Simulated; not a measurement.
# ZnHgO2, PBE: a self-consistent calculation at fixed positions

Program: an electronic-structure code (development build), plane waves with its own PAW datasets. The cell is a known structure type with other elements put in, then strained and with its atoms displaced. It was generated, and needn't be a real material.

## Input

Lengths are in Å, energies in eV and positions fractional. Keys for the starting density, mixing and convergence are left out.

```yaml
crystal:
  lattice:
    - [2.855385, 1.662146, -0.002355]
    - [2.838556, -1.633221, -0.021032]
    - [0.14716, -0.031154, -5.530958]
  atoms:
    - { symbol: Zn, position: [0.987482, 0.005524, 0.999054], spin: 0.25 }
    - { symbol: Hg, position: [0.515473, 0.488879, 0.499835], spin: 0.25 }
    - { symbol: O, position: [0.332235, 0.343884, 0.211699], spin: 0.25 }
    - { symbol: O, position: [0.670914, 0.679698, 0.791275], spin: 0.25 }
kpoints:
  mp_grid: { grid: [6, 6, 3], shift: [0.5, 0.0, 0.5] }
magnetization:
  spin_polarized: true
scf:
  occupations: { method: fermi_dirac, width: 0.0239 }
hamiltonian:
  pseudopotentials: { kind: paw }
  xc: pbe
basis:
  ecutwfc: 420
total_charge: 1.0
```

## Result

- Free energy: -18275.0697 eV per cell, -4568.7674 eV per atom (its zero depends on the PAW datasets)
- Energy extrapolated to zero smearing: -18275.0674 eV per cell
- Valence electrons: 43
- k-points at the start of the run: 54
- Spin: collinear
- Total spin moment of the cell: about 1.0 μB

Electrons near each atom are the smooth valence density's integral over a sphere (radii in Å: Zn 1.40, Hg 1.40, O 0.95). The spheres may overlap, only waves up to 11 Å⁻¹ are summed, and the values aren't ionic charges. The spin moments are the program's own, from other spheres that don't overlap.

| Atom | Electrons | Spin moment, μB |
|---|---|---|
| Zn 1 | 10.91 | 0.07 |
| Hg 2 | 18.88 | 0.10 |
| O 3 | 5.55 | 0.35 |
| O 4 | 5.52 | 0.36 |

Long-wave Fourier components of the smooth valence density, as its integral over the cell times exp(-iG·r), in electrons:

| h k l | d, Å | Re | Im |
|---|---|---|---|
| 0 0 1 | 5.530 | -3.83 | 0.02 |
| 1 0 0 | 2.865 | -7.85 | 1.83 |
| 1 1 0 | 2.845 | 15.5 | 0.40 |
| 0 1 0 | 2.839 | -7.82 | -0.80 |
| 0 0 2 | 2.765 | 12.3 | 0.25 |
| 1 1 1 | 2.562 | 2.26 | 0.16 |
| 0 1 1 | 2.552 | 10.8 | 1.16 |
| 1 0 1 | 2.549 | 10.7 | -0.23 |
| 1 0 -1 | 2.538 | 23.7 | -0.49 |
| 0 1 -1 | 2.500 | 23.3 | 0.06 |
| 1 1 -1 | 2.499 | -10.1 | 1.13 |
| 1 1 2 | 2.014 | 19.7 | -0.37 |
| 0 1 2 | 2.006 | -1.34 | -0.72 |
| 1 0 2 | 1.995 | -1.37 | 1.34 |

This state isn't known to be the ground state.
